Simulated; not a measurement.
# VSe5AgBi2, PBE: a self-consistent calculation at fixed positions

Program: an electronic-structure code (development build), plane waves with its own PAW datasets. The cell is a crystal's, with a point defect. It was generated, and needn't be a real material.

## Input

Lengths are in Å, energies in eV and positions fractional. Keys for the starting density, mixing and convergence are left out.

```yaml
crystal:
  lattice:
    - [6.402191, -0.095578, -0.202764]
    - [3.284162, -5.711199, -0.115657]
    - [2.253913, -0.047772, -6.802317]
  atoms:
    - { symbol: V, position: [0.332586, 0.350055, 0.997275], spin: 2.0 }
    - { symbol: Se, position: [0.946471, 0.651013, 0.274842] }
    - { symbol: Ag, position: [0.661313, 0.684217, 0.006621] }
    - { symbol: Se, position: [0.734652, 0.031321, 0.739781] }
    - { symbol: Se, position: [0.236036, 0.049473, 0.240247] }
    - { symbol: Bi, position: [0.064518, 0.991935, 0.834202] }
    - { symbol: Bi, position: [0.925518, 0.017479, 0.183673] }
    - { symbol: Se, position: [0.555092, 0.323526, 0.249148] }
    - { symbol: Se, position: [0.098009, 0.325762, 0.738303] }
kpoints:
  mp_grid: { grid: [4, 3, 3], shift: [0.5, 0.0, 0.0] }
magnetization:
  spin_polarized: true
scf:
  occupations: { method: methfessel_paxton, width: 0.0355 }
hamiltonian:
  pseudopotentials: { kind: paw }
  xc: pbe
total_charge: -1
basis:
  ecutwfc: 420
```

## Result

- Free energy: -62624.2197 eV per cell, -6958.2466 eV per atom (its zero depends on the PAW datasets)
- Energy extrapolated to zero smearing: -62624.2197 eV per cell
- Valence electrons: 143
- k-points at the start of the run: 18
- Spin: collinear
- Total spin moment of the cell: about 3.0 μB

Electrons near each atom are the smooth valence density's integral over a sphere (radii in Å: V 1.40, Se 1.40, Ag 1.40, Bi 1.40). The spheres may overlap, only waves up to 11 Å⁻¹ are summed, and the values aren't ionic charges. The spin moments are the program's own, from other spheres that don't overlap.

| Atom | Electrons | Spin moment, μB |
|---|---|---|
| V 1 | 11.97 | 2.39 |
| Se 2 | 15.24 | 0.00 |
| Ag 3 | 17.95 | 0.02 |
| Se 4 | 15.28 | -0.02 |
| Se 5 | 15.34 | -0.01 |
| Bi 6 | 13.60 | 0.00 |
| Bi 7 | 13.92 | 0.01 |
| Se 8 | 15.55 | 0.00 |
| Se 9 | 15.28 | -0.01 |

Long-wave Fourier components of the smooth valence density, as its integral over the cell times exp(-iG·r), in electrons:

| h k l | d, Å | Re | Im |
|---|---|---|---|
| 0 0 1 | 6.728 | 37.3 | -15.6 |
| 0 1 0 | 5.662 | 17.1 | -15.3 |
| 1 1 0 | 5.369 | -7.18 | 7.95 |
| 1 0 0 | 5.252 | 18.4 | 6.33 |
| 1 1 1 | 5.021 | 1.67 | -13.1 |
| 1 0 1 | 4.914 | -8.05 | 11.2 |
| 0 1 1 | 4.340 | 7.22 | 12.2 |
| 0 1 -1 | 4.324 | -9.11 | -2.86 |
| 1 1 -1 | 3.679 | -4.02 | 0.35 |
| 1 0 -1 | 3.645 | -5.40 | -5.72 |
| 0 0 2 | 3.364 | -45.0 | -0.92 |
| 1 1 2 | 3.355 | -7.55 | -12.6 |
| 1 0 2 | 3.319 | -24.3 | 5.59 |
| 1 2 0 | 3.236 | 39.2 | -14.5 |

This state isn't known to be the ground state.
